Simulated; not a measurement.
# Co3B2Ce, r2SCAN: a self-consistent calculation at fixed positions

Program: an electronic-structure code (development build), plane waves with its own PAW datasets. The cell is strained, with displaced atoms. It was generated, and needn't be a real material.

## Input

Lengths are in Å, energies in eV and positions fractional. Keys for the starting density, mixing and convergence are left out.

```yaml
crystal:
  lattice:
    - [5.08175738, 0.01292562, 0.00636841]
    - [-2.52968479, 4.36311384, 0.03066252]
    - [0.00382281, 0.02346053, 3.05093315]
  atoms:
    - { symbol: Co, position: [0.49658659, 0.01673561, 0.51253811], spin: 3.0 }
    - { symbol: Co, position: [0.49355189, 0.50540224, 0.4824921], spin: 3.0 }
    - { symbol: Co, position: [0.99951647, 0.50329662, 0.50583818], spin: 3.0 }
    - { symbol: B, position: [0.34411746, 0.66484285, 0.98887167] }
    - { symbol: B, position: [0.67981782, 0.34835699, 0.00480059] }
    - { symbol: Ce, position: [0.99850612, 0.00863806, 0.98571834], spin: 1.0 }
kpoints:
  mp_grid: { grid: [4, 4, 6], shift: [0.0, 0.0, 0.0] }
magnetization:
  spin_polarized: true
scf:
  occupations: { method: fermi_dirac }
hamiltonian:
  pseudopotentials: { kind: paw }
  xc: r2scan
basis:
  ecutwfc: 500
```

## Result

- Free energy: -22299.6373 eV per cell, -3716.6062 eV per atom (its zero depends on the PAW datasets)
- Energy extrapolated to zero smearing: -22299.5872 eV per cell
- Valence electrons: 69
- k-points at the start of the run: 52
- Spin: collinear
- Total spin moment of the cell: about -0.1 μB

Electrons near each atom are the smooth valence density's integral over a sphere (radii in Å: Co 1.39, B 1.15, Ce 1.40). The spheres may overlap, only waves up to 11 Å⁻¹ are summed, and the values aren't ionic charges. The spin moments are the program's own, from other spheres that don't overlap.

| Atom | Electrons | Spin moment, μB |
|---|---|---|
| Co 1 | 17.26 | 0.66 |
| Co 2 | 17.39 | -0.05 |
| Co 3 | 17.33 | -0.03 |
| B 4 | 2.95 | -0.01 |
| B 5 | 2.95 | -0.01 |
| Ce 6 | 9.46 | -0.49 |

Long-wave Fourier components of the smooth valence density, as its integral over the cell times exp(-iG·r), in electrons:

| h k l | d, Å | Re | Im |
|---|---|---|---|
| 1 0 0 | 4.403 | -9.25 | -0.64 |
| 1 -1 0 | 4.383 | -9.06 | -0.56 |
| 0 1 0 | 4.369 | -9.59 | -1.06 |
| 0 0 1 | 3.051 | -30.6 | 0.56 |
| 2 -1 0 | 2.541 | -6.46 | 0.03 |
| 1 1 0 | 2.533 | -6.35 | 0.85 |
| 1 -2 0 | 2.522 | -6.06 | -3.01 |
| 0 1 1 | 2.520 | 13.5 | 2.46 |
| 1 0 1 | 2.519 | 13.5 | 1.82 |
| 1 -1 -1 | 2.510 | 13.4 | 3.40 |
| 1 -1 1 | 2.497 | 13.6 | -1.24 |
| 1 0 -1 | 2.496 | 13.3 | -0.26 |
| 0 1 -1 | 2.483 | 13.2 | -1.53 |
| 2 0 0 | 2.201 | 32.3 | 1.50 |

This state isn't known to be the ground state. An open f shell has many self-consistent states, and a run often ends in a higher one.
